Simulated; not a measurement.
# PbSb2Cl6, r2SCAN: a self-consistent calculation at fixed positions

Program: an electronic-structure code (development build), plane waves with its own PAW datasets. The cell is a known structure type with other elements put in, then strained and with its atoms displaced. It was generated, and needn't be a real material.

## Input

Lengths are in Å, energies in eV and positions fractional. Keys for the starting density, mixing and convergence are left out.

```yaml
crystal:
  lattice:
    - [-0.0047, 5.132177, 5.128212]
    - [5.138285, -0.004991, 5.128502]
    - [5.139314, 5.133497, -0.00602]
  atoms:
    - { symbol: Pb, position: [0.994413, 0.004353, 0.005582] }
    - { symbol: Sb, position: [0.22542, 0.237624, 0.279695] }
    - { symbol: Sb, position: [0.789083, 0.74709, 0.750243] }
    - { symbol: Cl, position: [0.780689, 0.247315, 0.223775] }
    - { symbol: Cl, position: [0.273003, 0.748444, 0.226986] }
    - { symbol: Cl, position: [0.243944, 0.78398, 0.754746] }
    - { symbol: Cl, position: [0.761788, 0.229652, 0.780422] }
    - { symbol: Cl, position: [0.22892, 0.253049, 0.757944] }
    - { symbol: Cl, position: [0.758249, 0.764295, 0.194965] }
kpoints:
  mp_grid: { grid: [3, 3, 3], shift: [0.0, 0.5, 0.0] }
magnetization:
  spin_polarized: false
scf:
  occupations: { method: fermi_dirac, width: 0.0402 }
  lower_state_search: "off"
hamiltonian:
  pseudopotentials: { kind: paw }
  xc: r2scan
basis:
  ecutwfc: 500
```

## Result

- Free energy: -31420.5982 eV per cell, -3491.1776 eV per atom (its zero depends on the PAW datasets)
- Energy extrapolated to zero smearing: -31420.5720 eV per cell
- Valence electrons: 86
- k-points at the start of the run: 14
- Spin: not polarised

Electrons near each atom are the smooth valence density's integral over a sphere (radii in Å: Pb 1.40, Sb 1.40, Cl 1.28). The spheres may overlap, only waves up to 11 Å⁻¹ are summed, and the values aren't ionic charges.

| Atom | Electrons |
|---|---|
| Pb 1 | 12.19 |
| Sb 2 | 12.63 |
| Sb 3 | 12.62 |
| Cl 4 | 6.21 |
| Cl 5 | 6.13 |
| Cl 6 | 6.20 |
| Cl 7 | 6.24 |
| Cl 8 | 6.18 |
| Cl 9 | 6.18 |

Long-wave Fourier components of the smooth valence density, as its integral over the cell times exp(-iG·r), in electrons:

| h k l | d, Å | Re | Im |
|---|---|---|---|
| 0 0 1 | 5.934 | 14.5 | 0.23 |
| 0 1 0 | 5.932 | 14.6 | -0.41 |
| 1 0 0 | 5.932 | 18.4 | 0.09 |
| 1 1 1 | 5.924 | 9.16 | -0.29 |
| 0 1 1 | 5.141 | -1.98 | 2.28 |
| 1 0 1 | 5.135 | -1.78 | 6.70 |
| 1 1 0 | 5.131 | -1.52 | -2.20 |
| 1 -1 0 | 3.635 | 19.9 | 0.90 |
| 1 0 -1 | 3.634 | 19.6 | 2.93 |
| 0 1 -1 | 3.632 | 20.2 | 2.38 |
| 1 1 2 | 3.632 | 19.5 | -0.81 |
| 1 2 1 | 3.630 | 20.1 | -0.25 |
| 2 1 1 | 3.628 | 18.7 | -4.10 |
| 1 -1 -1 | 3.101 | 1.39 | 0.84 |

This state isn't known to be the ground state.
